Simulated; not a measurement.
# Na2H2, HSE06: a self-consistent calculation at fixed positions

Program: an electronic-structure code (development build), plane waves with its own PAW datasets. The cell is strained, with displaced atoms. It was generated, and needn't be a real material.

## Input

Lengths are in Å, energies in eV and positions fractional. Keys for the starting density, mixing and convergence are left out.

```yaml
crystal:
  lattice:
    - [-2.365806, 4.836792, 2.447594]
    - [2.425055, 0.006865, 2.493114]
    - [2.441889, 2.461422, -0.009969]
  atoms:
    - { symbol: Na, position: [0.009651, 0.010378, 0.995723] }
    - { symbol: Na, position: [0.494312, 0.499061, 0.033991] }
    - { symbol: H, position: [0.277726, 0.760166, 0.490448] }
    - { symbol: H, position: [0.742576, 0.24225, 0.508799] }
kpoints:
  mp_grid: { grid: [2, 4, 4], shift: [0, 0, 0] }
magnetization:
  spin_polarized: false
scf:
  occupations: { method: fermi_dirac }
hamiltonian:
  pseudopotentials: { kind: paw }
  xc: hse06
basis:
  ecutwfc: 420
```

## Result

The hybrid ran on the mesh above. Its free energy and density were then corrected to a 3×6×6 mesh, by adding the change that a PBE run showed between the two meshes.

- Free energy: -3005.7451 eV per cell, -751.4363 eV per atom (its zero depends on the PAW datasets)
- Valence electrons: 20
- k-points at the start of the run: 20
- Spin: not polarised

Electrons near each atom are the smooth valence density's integral over a sphere (radii in Å: Na 1.40, H 0.66). The spheres may overlap, only waves up to 11 Å⁻¹ are summed, and the values aren't ionic charges.

| Atom | Electrons |
|---|---|
| Na 1 | 8.24 |
| Na 2 | 8.28 |
| H 3 | 0.63 |
| H 4 | 0.62 |

Long-wave Fourier components of the smooth valence density, as its integral over the cell times exp(-iG·r), in electrons:

| h k l | d, Å | Re | Im |
|---|---|---|---|
| 1 0 0 | 5.581 | -0.26 | -0.74 |
| 0 1 0 | 2.996 | 0.08 | -0.47 |
| 1 0 1 | 2.968 | 0.18 | 0.95 |
| 0 1 1 | 2.942 | 0.13 | 1.10 |
| 0 0 1 | 2.852 | 11.3 | -1.21 |
| 1 1 1 | 2.837 | 11.3 | -1.65 |
| 1 -1 0 | 2.825 | 11.4 | 0.31 |
| 2 0 0 | 2.790 | 11.4 | -0.12 |
| 1 1 0 | 2.486 | 13.5 | -0.61 |
| 2 0 1 | 2.438 | 13.3 | -1.59 |
| 1 -1 -1 | 2.418 | 13.2 | 1.24 |
| 1 0 -1 | 2.255 | 0.33 | -1.95 |
| 2 1 1 | 2.252 | 0.20 | -0.16 |
| 2 -1 0 | 2.217 | 0.17 | -0.71 |

This state isn't known to be the ground state.
